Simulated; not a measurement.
# Ti10Tl4Fe2, r2SCAN: a self-consistent calculation at fixed positions

Program: an electronic-structure code (development build), plane waves with its own PAW datasets. The cell is a known structure type with other elements put in, at an estimated volume. It was generated, and needn't be a real material.

## Input

Lengths are in Å, energies in eV and positions fractional. Keys for the starting density, mixing and convergence are left out.

```yaml
crystal:
  lattice:
    - [0.0, 0.0, 5.309726]
    - [5.317926, -5.317926, 2.654863]
    - [5.317926, 5.317926, -2.654863]
  atoms:
    - { symbol: Ti, position: [0.75, 0.5, 0.5] }
    - { symbol: Ti, position: [0.25, 0.5, 0.5] }
    - { symbol: Tl, position: [0.6608, 0.5, 0.8216] }
    - { symbol: Tl, position: [0.1608, 0.1784, 0.5] }
    - { symbol: Tl, position: [0.3392, 0.5, 0.1784] }
    - { symbol: Tl, position: [0.8392, 0.8216, 0.5] }
    - { symbol: Ti, position: [0.2204, 0.8541, 0.2949] }
    - { symbol: Ti, position: [0.0745, 0.7051, 0.8541] }
    - { symbol: Ti, position: [0.7796, 0.1459, 0.7051] }
    - { symbol: Ti, position: [0.9255, 0.2949, 0.1459] }
    - { symbol: Ti, position: [0.2796, 0.2949, 0.8541] }
    - { symbol: Ti, position: [0.4255, 0.8541, 0.7051] }
    - { symbol: Ti, position: [0.7204, 0.7051, 0.1459] }
    - { symbol: Ti, position: [0.5745, 0.1459, 0.2949] }
    - { symbol: Fe, position: [0.25, 0.0, 0.0] }
    - { symbol: Fe, position: [0.75, 0.0, 0.0] }
kpoints:
  mp_grid: { grid: [4, 3, 3], shift: [0.5, 0.5, 0.5] }
magnetization:
  spin_polarized: false
scf:
  occupations: { method: fermi_dirac }
  lower_state_search: "off"
hamiltonian:
  pseudopotentials: { kind: paw }
  xc: r2scan
basis:
  ecutwfc: 500
```

## Result

- Free energy: -79847.3397 eV per cell, -4990.4587 eV per atom (its zero depends on the PAW datasets)
- Energy extrapolated to zero smearing: -79846.9512 eV per cell
- Valence electrons: 204
- k-points at the start of the run: 12
- Spin: not polarised

Electrons near each atom are the smooth valence density's integral over a sphere (radii in Å: Ti 1.40, Tl 1.40, Fe 1.40). The spheres may overlap, only waves up to 11 Å⁻¹ are summed, and the values aren't ionic charges.

| Atom | Electrons |
|---|---|
| Ti 1 | 10.93 |
| Ti 2 | 10.93 |
| Tl 3 | 11.68 |
| Tl 4 | 11.68 |
| Tl 5 | 11.68 |
| Tl 6 | 11.68 |
| Ti 7 | 10.64 |
| Ti 8 | 10.64 |
| Ti 9 | 10.64 |
| Ti 10 | 10.64 |
| Ti 11 | 10.64 |
| Ti 12 | 10.64 |
| Ti 13 | 10.64 |
| Ti 14 | 10.64 |
| Fe 15 | 15.57 |
| Fe 16 | 15.57 |

Long-wave Fourier components of the smooth valence density, as its integral over the cell times exp(-iG·r), in electrons:

| h k l | d, Å | Re | Im |
|---|---|---|---|
| 0 0 1 | 7.521 | 9.64 | 0.00 |
| 0 1 0 | 7.521 | 9.64 | 0.00 |
| 0 1 -1 | 5.318 | 17.0 | 0.00 |
| 0 1 1 | 5.318 | 17.0 | 0.00 |
| 0 0 2 | 3.760 | 11.6 | 0.00 |
| 0 2 0 | 3.760 | 11.6 | 0.00 |
| 1 0 1 | 3.543 | -4.37 | 0.00 |
| 1 1 1 | 3.543 | 4.37 | 0.00 |
| 1 1 -2 | 3.543 | -4.37 | 0.00 |
| 1 2 0 | 3.543 | -4.37 | 0.00 |
| 1 2 -1 | 3.543 | 4.37 | 0.00 |
| 1 -1 0 | 3.543 | 4.37 | 0.00 |
| 1 0 -2 | 3.543 | 4.37 | 0.00 |
| 1 -1 -1 | 3.543 | -4.37 | 0.00 |

This state isn't known to be the ground state.
